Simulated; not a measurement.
# Ir2Se2, a composed functional: a self-consistent calculation at fixed positions

Program: an electronic-structure code (development build), plane waves with its own PAW datasets. The cell is a known structure type with other elements put in, at an estimated volume. It was generated, and needn't be a real material.

## Input

Lengths are in Å, energies in eV and positions fractional. Keys for the starting density, mixing and convergence are left out.

```yaml
crystal:
  lattice:
    - [2.72478409, 2.59286317, 0.0]
    - [2.72478409, -2.59286317, 0.0]
    - [0.88542432, 0.0, -10.11640425]
  atoms:
    - { symbol: Ir, position: [0.8018, 0.8018, 0.3518] }
    - { symbol: Ir, position: [0.1982, 0.1982, 0.6482] }
    - { symbol: Se, position: [0.7311, 0.7311, 0.5971] }
    - { symbol: Se, position: [0.2689, 0.2689, 0.4029] }
kpoints:
  mp_grid: { grid: [5, 5, 2], shift: [0.5, 0.5, 0.0] }
magnetization:
  spin_polarized: false
scf:
  occupations: { method: methfessel_paxton, width: 0.2373 }
  lower_state_search: "off"
hamiltonian:
  pseudopotentials: { kind: paw }
  xc: { exchange: r2scan, correlation: pbesol }
basis:
  ecutwfc: 500
```

## Result

- Free energy: -34888.3853 eV per cell, -8722.0963 eV per atom (its zero depends on the PAW datasets)
- Energy extrapolated to zero smearing: -34888.3854 eV per cell
- Valence electrons: 66
- k-points at the start of the run: 18
- Spin: not polarised

Electrons near each atom are the smooth valence density's integral over a sphere (radii in Å: Ir 1.40, Se 1.40). The spheres may overlap, only waves up to 11 Å⁻¹ are summed, and the values aren't ionic charges.

| Atom | Electrons |
|---|---|
| Ir 1 | 15.76 |
| Ir 2 | 15.76 |
| Se 3 | 15.09 |
| Se 4 | 15.09 |

Long-wave Fourier components of the smooth valence density, as its integral over the cell times exp(-iG·r), in electrons:

| h k l | d, Å | Re | Im |
|---|---|---|---|
| 0 0 1 | 10.116 | -44.5 | 0.00 |
| 0 0 2 | 5.058 | 1.48 | 0.00 |
| 0 1 0 | 3.750 | 4.68 | 0.00 |
| 1 0 0 | 3.750 | 4.68 | 0.00 |
| 0 1 1 | 3.587 | 1.72 | 0.00 |
| 1 0 1 | 3.587 | 1.72 | 0.00 |
| 0 1 -1 | 3.449 | -5.68 | 0.00 |
| 1 0 -1 | 3.449 | -5.68 | 0.00 |
| 0 0 3 | 3.372 | 26.9 | 0.00 |
| 0 1 2 | 3.103 | -0.90 | 0.00 |
| 1 0 2 | 3.103 | -0.90 | 0.00 |
| 0 1 -2 | 2.929 | -4.65 | 0.00 |
| 1 0 -2 | 2.929 | -4.65 | 0.00 |
| 1 1 0 | 2.714 | -33.8 | 0.00 |

This state isn't known to be the ground state.
